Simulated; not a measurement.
# Er7Mg7, r2SCAN: a self-consistent calculation at fixed positions

Program: an electronic-structure code (development build), plane waves with its own PAW datasets. The cell is a slab in vacuum. It was generated, and needn't be a real material.

## Input

Lengths are in Å, energies in eV and positions fractional. Keys for the starting density, mixing and convergence are left out.

```yaml
crystal:
  lattice:
    - [3.643265, 0.0, 0.0]
    - [-0.030806, -5.158262, 0.0]
    - [0.0, 0.0, 30.74791]
  atoms:
    - { symbol: Er, position: [0.921143, 0.763919, 0.046231] }
    - { symbol: Er, position: [0.035256, 0.290315, 0.121321] }
    - { symbol: Er, position: [0.074796, 0.768775, 0.201885] }
    - { symbol: Er, position: [0.036411, 0.199468, 0.297442] }
    - { symbol: Er, position: [0.015293, 0.76123, 0.376982] }
    - { symbol: Er, position: [8.9e-05, 0.229313, 0.473642] }
    - { symbol: Er, position: [0.974602, 0.794542, 0.542172] }
    - { symbol: Mg, position: [0.524635, 0.239159, 0.039009] }
    - { symbol: Mg, position: [0.543123, 0.683048, 0.129219] }
    - { symbol: Mg, position: [0.469245, 0.256732, 0.202347] }
    - { symbol: Mg, position: [0.503723, 0.740311, 0.284321] }
    - { symbol: Mg, position: [0.527631, 0.237839, 0.377422] }
    - { symbol: Mg, position: [0.470627, 0.766576, 0.46322] }
    - { symbol: Mg, position: [0.447997, 0.265592, 0.546314] }
kpoints:
  mp_grid: { grid: [5, 4, 1], shift: [0.5, 0.5, 0.0] }
magnetization:
  spin_polarized: false
scf:
  occupations: { method: fermi_dirac }
  lower_state_search: standard
hamiltonian:
  pseudopotentials: { kind: paw }
  xc: r2scan
basis:
  ecutwfc: 500
```

## Result

- Free energy: -98157.7067 eV per cell, -7011.2648 eV per atom (its zero depends on the PAW datasets)
- Energy extrapolated to zero smearing: -98156.4218 eV per cell
- Valence electrons: 224
- k-points at the start of the run: 10
- Spin: not polarised

Electrons near each atom are the smooth valence density's integral over a sphere (radii in Å: Er 1.40, Mg 1.40). The spheres may overlap, only waves up to 11 Å⁻¹ are summed, and the values aren't ionic charges.

| Atom | Electrons |
|---|---|
| Er 1 | 20.01 |
| Er 2 | 20.10 |
| Er 3 | 20.06 |
| Er 4 | 20.01 |
| Er 5 | 19.99 |
| Er 6 | 20.07 |
| Er 7 | 20.05 |
| Mg 8 | 8.98 |
| Mg 9 | 9.23 |
| Mg 10 | 9.05 |
| Mg 11 | 9.02 |
| Mg 12 | 9.02 |
| Mg 13 | 9.07 |
| Mg 14 | 9.05 |

Long-wave Fourier components of the smooth valence density, as the integral over the cell of the density times exp(-iG·r), in electrons:

| h k l | d, Å | Re | Im |
|---|---|---|---|
| 0 0 1 | 30.748 | -30.5 | -112 |
| 0 0 2 | 15.374 | 31.3 | -22.9 |
| 0 0 3 | 10.249 | -28.5 | -21.2 |
| 0 0 4 | 7.687 | 13.6 | -30.3 |
| 0 0 5 | 6.150 | -15.8 | 7.83 |
| 0 1 0 | 5.158 | 10.8 | 9.78 |
| 0 0 6 | 5.125 | 12.3 | -30.2 |
| 0 1 1 | 5.087 | -12.4 | -0.69 |
| 0 1 -1 | 5.087 | -14.8 | 4.29 |
| 0 1 2 | 4.890 | 7.21 | 13.8 |
| 0 1 -2 | 4.890 | -1.45 | -6.15 |
| 0 1 3 | 4.608 | 1.51 | 12.1 |
| 0 1 -3 | 4.608 | 9.15 | -4.02 |
| 0 0 7 | 4.393 | -5.54 | -6.49 |

This state isn't known to be the ground state. Spin polarisation was switched off, and a magnetic state may lie much lower.
